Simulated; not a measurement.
# Eu2Se8K2P2, a composed functional: a self-consistent calculation at fixed positions

Program: an electronic-structure code (development build), plane waves with its own PAW datasets. The cell is a slab in vacuum. It was generated, and needn't be a real material.

## Input

Lengths are in Å, energies in eV and positions fractional. Keys for the starting density, mixing and convergence are left out.

```yaml
crystal:
  lattice:
    - [6.863243, 0.0, 0.0]
    - [0.209241, -6.639747, 0.0]
    - [0.0, 0.0, 15.973594]
  atoms:
    - { symbol: Eu, position: [0.289497, 0.402023, 0.405597] }
    - { symbol: Eu, position: [0.758854, 0.966388, 0.345658] }
    - { symbol: Se, position: [0.273463, 0.07327, 0.055048] }
    - { symbol: Se, position: [0.728694, 0.748694, 0.198504] }
    - { symbol: Se, position: [0.272414, 0.848261, 0.336067] }
    - { symbol: Se, position: [0.736175, 0.556474, 0.402054] }
    - { symbol: Se, position: [0.012741, 0.305179, 0.239313] }
    - { symbol: Se, position: [0.484229, 0.081582, 0.505564] }
    - { symbol: Se, position: [0.998901, 0.115444, 0.498418] }
    - { symbol: Se, position: [0.500277, 0.299593, 0.230595] }
    - { symbol: K, position: [0.25871, 0.627094, 0.146829] }
    - { symbol: K, position: [0.765849, 0.154015, 0.066288] }
    - { symbol: P, position: [0.261519, 0.911199, 0.474767] }
    - { symbol: P, position: [0.742276, 0.477974, 0.269224] }
kpoints:
  mp_grid: { grid: [3, 3, 1], shift: [0.0, 0.0, 0.0] }
magnetization:
  spin_polarized: false
scf:
  occupations: { method: fermi_dirac }
  lower_state_search: standard
hamiltonian:
  pseudopotentials: { kind: paw }
  xc: { exchange: r2scan, correlation: pbe }
basis:
  ecutwfc: 500
```

## Result

- Free energy: -65980.9283 eV per cell, -4712.9235 eV per atom (its zero depends on the PAW datasets)
- Energy extrapolated to zero smearing: -65980.7447 eV per cell
- Valence electrons: 190
- k-points at the start of the run: 5
- Spin: not polarised

Electrons near each atom are the smooth valence density's integral over a sphere (radii in Å: Eu 1.40, Se 1.40, K 1.40, P 1.39). The spheres may overlap, only waves up to 11 Å⁻¹ are summed, and the values aren't ionic charges.

| Atom | Electrons |
|---|---|
| Eu 1 | 14.54 |
| Eu 2 | 14.57 |
| Se 3 | 14.83 |
| Se 4 | 15.30 |
| Se 5 | 15.14 |
| Se 6 | 15.21 |
| Se 7 | 15.15 |
| Se 8 | 15.41 |
| Se 9 | 15.12 |
| Se 10 | 15.21 |
| K 11 | 7.84 |
| K 12 | 7.80 |
| P 13 | 5.13 |
| P 14 | 5.33 |

Long-wave Fourier components of the smooth valence density, as the integral over the cell of the density times exp(-iG·r), in electrons:

| h k l | d, Å | Re | Im |
|---|---|---|---|
| 0 0 1 | 15.974 | -44.7 | -113 |
| 0 0 2 | 7.987 | 1.46 | 19.2 |
| 1 0 0 | 6.860 | -10.4 | -2.51 |
| 0 1 0 | 6.640 | 23.3 | -24.1 |
| 1 0 1 | 6.303 | 9.58 | 2.56 |
| 1 0 -1 | 6.303 | -6.24 | -9.31 |
| 0 1 1 | 6.131 | -8.56 | 9.75 |
| 0 1 -1 | 6.131 | -2.50 | -3.45 |
| 0 0 3 | 5.324 | -12.6 | -14.7 |
| 1 0 2 | 5.204 | -4.17 | -21.0 |
| 1 0 -2 | 5.204 | 2.70 | -20.3 |
| 0 1 2 | 5.106 | 23.5 | -25.1 |
| 0 1 -2 | 5.106 | 45.0 | -8.64 |
| 1 1 0 | 4.848 | -12.1 | -12.1 |

This state isn't known to be the ground state. Spin polarisation was switched off, and a magnetic state may lie much lower.
